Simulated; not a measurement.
# Li8F8, a composed functional: a self-consistent calculation at fixed positions

Program: an electronic-structure code (development build), plane waves with its own PAW datasets. The cell is a known structure type with other elements put in, at an estimated volume. It was generated, and needn't be a real material.

## Input

Lengths are in Å, energies in eV and positions fractional. Keys for the starting density, mixing and convergence are left out.

```yaml
crystal:
  lattice:
    - [8.123879, 0.0, 0.0]
    - [8.0e-06, 8.123895, 0.0]
    - [-8.0e-06, 0.0, 3.429111]
  atoms:
    - { symbol: Li, position: [0.75046, 0.58102, 0.75022] }
    - { symbol: Li, position: [0.41898, 0.75046, 0.24978] }
    - { symbol: Li, position: [0.25046, 0.08102, 0.74978] }
    - { symbol: Li, position: [0.58102, 0.24954, 0.24978] }
    - { symbol: Li, position: [0.74955, 0.91898, 0.74978] }
    - { symbol: Li, position: [0.24954, 0.41898, 0.75022] }
    - { symbol: Li, position: [0.91898, 0.25045, 0.25022] }
    - { symbol: Li, position: [0.08102, 0.74955, 0.25022] }
    - { symbol: F, position: [0.24978, 0.94229, 0.24955] }
    - { symbol: F, position: [0.05771, 0.24978, 0.75045] }
    - { symbol: F, position: [0.74978, 0.44229, 0.25045] }
    - { symbol: F, position: [0.94229, 0.75022, 0.75045] }
    - { symbol: F, position: [0.25022, 0.55772, 0.25045] }
    - { symbol: F, position: [0.75022, 0.05771, 0.24955] }
    - { symbol: F, position: [0.55771, 0.74978, 0.74955] }
    - { symbol: F, position: [0.44229, 0.25022, 0.74955] }
kpoints:
  mp_grid: { grid: [3, 3, 5], shift: [0.5, 0.5, 0.5] }
magnetization:
  spin_polarized: false
scf:
  occupations: { method: fermi_dirac }
  lower_state_search: "off"
hamiltonian:
  pseudopotentials: { kind: paw }
  xc: { exchange: slater, correlation: none }
basis:
  ecutwfc: 420
```

## Result

- Free energy: -7804.9718 eV per cell, -487.8107 eV per atom (its zero depends on the PAW datasets)
- Energy extrapolated to zero smearing: -7804.9718 eV per cell
- Valence electrons: 80
- k-points at the start of the run: 9
- Spin: not polarised

Electrons near each atom are the smooth valence density's integral over a sphere (radii in Å: Li 1.40, F 0.96). The spheres may overlap, only waves up to 11 Å⁻¹ are summed, and the values aren't ionic charges.

| Atom | Electrons |
|---|---|
| Li 1 | 2.94 |
| Li 2 | 2.94 |
| Li 3 | 2.94 |
| Li 4 | 2.94 |
| Li 5 | 2.94 |
| Li 6 | 2.94 |
| Li 7 | 2.94 |
| Li 8 | 2.94 |
| F 9 | 6.63 |
| F 10 | 6.63 |
| F 11 | 6.63 |
| F 12 | 6.63 |
| F 13 | 6.63 |
| F 14 | 6.63 |
| F 15 | 6.63 |
| F 16 | 6.63 |

Long-wave Fourier components of the smooth valence density, as its integral over the cell times exp(-iG·r), in electrons:

| h k l | d, Å | Re | Im |
|---|---|---|---|
| 1 1 0 | 5.745 | 0.02 | 0.00 |
| 1 -1 0 | 5.745 | 0.02 | 0.00 |
| 2 0 0 | 4.062 | -10.3 | 0.00 |
| 0 2 0 | 4.062 | -10.3 | 0.00 |
| 0 1 1 | 3.159 | 0.05 | 0.00 |
| 0 1 -1 | 3.159 | 0.05 | 0.00 |
| 1 0 1 | 3.159 | 0.05 | 0.00 |
| 1 0 -1 | 3.159 | 0.05 | 0.00 |
| 1 1 1 | 2.944 | 0.00 | -22.6 |
| 1 1 -1 | 2.944 | 0.00 | 22.6 |
| 1 -1 1 | 2.944 | 0.00 | 22.6 |
| 1 -1 -1 | 2.944 | 0.00 | -22.6 |
| 2 2 0 | 2.872 | -39.7 | 0.00 |
| 2 -2 0 | 2.872 | -39.7 | 0.00 |

This state isn't known to be the ground state.
